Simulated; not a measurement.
# Ba2Fe2P2F2, r2SCAN +U: a self-consistent calculation at fixed positions

Program: an electronic-structure code (development build), plane waves with its own PAW datasets. The cell is a known structure type with other elements put in, then strained and with its atoms displaced. It was generated, and needn't be a real material.

## Input

Lengths are in Å, energies in eV and positions fractional. Keys for the starting density, mixing and convergence are left out.

```yaml
crystal:
  lattice:
    - [4.196104, -0.152284, 0.156774]
    - [-0.152284, 4.231909, 0.083788]
    - [0.356517, 0.190542, 9.362031]
  atoms:
    - { symbol: Ba, position: [0.233946, 0.246867, 0.337751] }
    - { symbol: Ba, position: [0.757791, 0.730632, 0.668118] }
    - { symbol: Fe, position: [0.251778, 0.740097, 0.995076] }
    - { symbol: Fe, position: [0.746477, 0.247994, 0.006237] }
    - { symbol: P, position: [0.758829, 0.762808, 0.139038] }
    - { symbol: P, position: [0.257128, 0.237577, 0.852051] }
    - { symbol: F, position: [0.259687, 0.749313, 0.499959] }
    - { symbol: F, position: [0.748849, 0.244823, 0.492917] }
kpoints:
  mp_grid: { grid: [4, 4, 2], shift: [0.5, 0.0, 0.0] }
magnetization:
  spin_polarized: true
scf:
  occupations: { method: cold, width: 0.0246 }
hamiltonian:
  pseudopotentials: { kind: paw }
  xc: r2scan
  hubbard:
    projectors: all-electron-ortho-atomic
    sites: [{ species: Fe, l: d, u_eff: 6.64 }]
basis:
  ecutwfc: 500
```

## Result

- Free energy: -24044.4124 eV per cell, -3005.5515 eV per atom (its zero depends on the PAW datasets)
- Energy extrapolated to zero smearing: -24044.4124 eV per cell
- Valence electrons: 76
- k-points at the start of the run: 16
- Spin: collinear
- Total spin moment of the cell: about 0.0 μB

Electrons near each atom are the smooth valence density's integral over a sphere (radii in Å: Ba 1.40, Fe 1.40, P 1.39, F 0.96). The spheres may overlap, only waves up to 11 Å⁻¹ are summed, and the values aren't ionic charges. The spin moments are the program's own, from other spheres that don't overlap.

| Atom | Electrons | Spin moment, μB |
|---|---|---|
| Ba 1 | 7.38 | 0.00 |
| Ba 2 | 7.36 | 0.00 |
| Fe 3 | 15.24 | 3.52 |
| Fe 4 | 15.24 | -3.50 |
| P 5 | 4.73 | 0.00 |
| P 6 | 4.67 | 0.00 |
| F 7 | 6.75 | 0.00 |
| F 8 | 6.75 | 0.00 |

Long-wave Fourier components of the smooth valence density, as its integral over the cell times exp(-iG·r), in electrons:

| h k l | d, Å | Re | Im |
|---|---|---|---|
| 0 0 1 | 9.335 | 13.7 | -0.10 |
| 0 0 2 | 4.668 | 32.4 | 0.50 |
| 0 1 0 | 4.221 | -0.54 | -0.07 |
| 1 0 0 | 4.178 | -0.05 | 0.01 |
| 1 0 1 | 3.929 | -3.30 | -0.17 |
| 0 1 1 | 3.911 | -5.51 | -0.38 |
| 0 1 -1 | 3.783 | 4.81 | 0.90 |
| 1 0 -1 | 3.708 | 2.39 | 0.66 |
| 1 0 2 | 3.241 | 11.2 | -0.07 |
| 0 1 2 | 3.202 | 9.47 | 0.43 |
| 0 0 3 | 3.112 | 15.3 | -1.75 |
| 1 -1 0 | 3.087 | -23.2 | 0.73 |
| 0 1 -2 | 3.064 | -9.16 | -0.37 |
| 1 0 -2 | 3.000 | -11.6 | -0.04 |

This state isn't known to be the ground state.
